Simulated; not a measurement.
# Si2Co2Dy, PBE: a self-consistent calculation at fixed positions

Program: an electronic-structure code (development build), plane waves with its own PAW datasets. The cell is a known structure type with other elements put in, then strained and with its atoms displaced. It was generated, and needn't be a real material.

## Input

Lengths are in Å, energies in eV and positions fractional. Keys for the starting density, mixing and convergence are left out.

```yaml
crystal:
  lattice:
    - [-0.046174, 3.866057, -0.009205]
    - [3.980886, -0.046174, 0.018758]
    - [1.94277, 1.922006, -5.138702]
  atoms:
    - { symbol: Si, position: [0.38279, 0.366372, 0.248635] }
    - { symbol: Si, position: [0.621504, 0.627609, 0.744931] }
    - { symbol: Co, position: [0.753266, 0.253056, 0.501743] }
    - { symbol: Co, position: [0.254189, 0.757892, 0.489376] }
    - { symbol: Dy, position: [0.999699, 0.995099, 0.995559] }
kpoints:
  mp_grid: { grid: [5, 5, 4], shift: [0.0, 0.5, 0.0] }
magnetization:
  spin_polarized: false
scf:
  occupations: { method: fermi_dirac }
  lower_state_search: "off"
hamiltonian:
  pseudopotentials: { kind: paw }
  xc: pbe
basis:
  ecutwfc: 420
```

## Result

- Free energy: -22129.3595 eV per cell, -4425.8719 eV per atom (its zero depends on the PAW datasets)
- Energy extrapolated to zero smearing: -22128.9466 eV per cell
- Valence electrons: 62
- k-points at the start of the run: 51
- Spin: not polarised

Electrons near each atom are the smooth valence density's integral over a sphere (radii in Å: Si 1.40, Co 1.39, Dy 1.40). The spheres may overlap, only waves up to 11 Å⁻¹ are summed, and the values aren't ionic charges.

| Atom | Electrons |
|---|---|
| Si 1 | 3.66 |
| Si 2 | 3.65 |
| Co 3 | 16.90 |
| Co 4 | 16.90 |
| Dy 5 | 17.90 |

Long-wave Fourier components of the smooth valence density, as its integral over the cell times exp(-iG·r), in electrons:

| h k l | d, Å | Re | Im |
|---|---|---|---|
| 0 0 1 | 5.143 | -13.9 | -0.39 |
| 0 1 0 | 3.724 | 12.5 | 0.39 |
| 0 1 1 | 3.700 | 12.6 | 0.75 |
| 1 0 1 | 3.624 | 11.0 | 0.41 |
| 1 0 0 | 3.613 | 11.7 | 0.06 |
| 1 -1 0 | 2.806 | -10.6 | -0.68 |
| 1 1 1 | 2.741 | -10.6 | 1.48 |
| 0 1 -1 | 2.610 | 11.1 | 0.12 |
| 0 1 2 | 2.586 | 10.7 | 1.00 |
| 0 0 2 | 2.572 | 32.8 | 1.85 |
| 1 0 2 | 2.571 | 13.8 | 0.73 |
| 1 0 -1 | 2.559 | 12.9 | -0.37 |
| 1 -1 1 | 2.474 | 33.1 | 0.87 |
| 1 -1 -1 | 2.453 | 33.1 | -0.98 |

This state isn't known to be the ground state.
